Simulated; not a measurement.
# Bi4Ce2Au2, PBE: a self-consistent calculation at fixed positions

Program: an electronic-structure code (development build), plane waves with its own PAW datasets. The cell is a slab in vacuum. It was generated, and needn't be a real material.

## Input

Lengths are in Å, energies in eV and positions fractional. Keys for the starting density, mixing and convergence are left out.

```yaml
crystal:
  lattice:
    - [10.437624, 0.0, 0.0]
    - [-0.192023, -9.822516, 0.0]
    - [0.0, 0.0, 10.731085]
  atoms:
    - { symbol: Bi, position: [0.064192, 0.81012, 0.151544] }
    - { symbol: Bi, position: [0.346972, 0.183683, 0.056669] }
    - { symbol: Ce, position: [0.352273, 0.750607, 0.051577] }
    - { symbol: Ce, position: [0.043195, 0.241656, 0.139244] }
    - { symbol: Bi, position: [0.834168, 0.480375, 0.02996] }
    - { symbol: Bi, position: [0.549089, 0.49822, 0.128768] }
    - { symbol: Au, position: [0.859053, 0.985516, 0.043849] }
    - { symbol: Au, position: [0.54391, 0.013945, 0.146304] }
kpoints:
  mp_grid: { grid: [2, 2, 1], shift: [0.0, 0.5, 0.0] }
magnetization:
  spin_polarized: false
scf:
  occupations: { method: fermi_dirac }
  lower_state_search: "off"
hamiltonian:
  pseudopotentials: { kind: paw }
  xc: pbe
basis:
  ecutwfc: 420
```

## Result

- Free energy: -89028.5781 eV per cell, -11128.5723 eV per atom (its zero depends on the PAW datasets)
- Energy extrapolated to zero smearing: -89028.0614 eV per cell
- Valence electrons: 122
- k-points at the start of the run: 2
- Spin: not polarised

Electrons near each atom are the smooth valence density's integral over a sphere (radii in Å: Bi 1.40, Ce 1.40, Au 1.40). The spheres may overlap, only waves up to 11 Å⁻¹ are summed, and the values aren't ionic charges.

| Atom | Electrons |
|---|---|
| Bi 1 | 12.74 |
| Bi 2 | 12.74 |
| Ce 3 | 9.23 |
| Ce 4 | 9.22 |
| Bi 5 | 12.72 |
| Bi 6 | 12.73 |
| Au 7 | 17.64 |
| Au 8 | 17.66 |

Long-wave Fourier components of the smooth valence density, as the integral over the cell of the density times exp(-iG·r), in electrons:

| h k l | d, Å | Re | Im |
|---|---|---|---|
| 0 0 1 | 10.731 | 91.2 | -60.7 |
| 1 0 0 | 10.436 | -3.58 | 7.17 |
| 0 1 0 | 9.822 | 19.8 | -1.58 |
| 1 0 1 | 7.481 | -1.26 | 13.4 |
| 1 0 -1 | 7.481 | -0.95 | 1.88 |
| 0 1 1 | 7.245 | 14.0 | -15.3 |
| 0 1 -1 | 7.245 | 12.9 | 10.3 |
| 1 -1 0 | 7.223 | 1.62 | -9.08 |
| 1 1 0 | 7.084 | 2.80 | 1.54 |
| 1 -1 1 | 5.992 | -1.78 | -5.06 |
| 1 -1 -1 | 5.992 | 7.86 | -6.83 |
| 1 1 1 | 5.912 | 5.46 | -1.67 |
| 1 1 -1 | 5.912 | -1.28 | 1.38 |
| 0 0 2 | 5.365 | 30.6 | -73.4 |

This state isn't known to be the ground state. Spin polarisation was switched off, and a magnetic state may lie much lower.
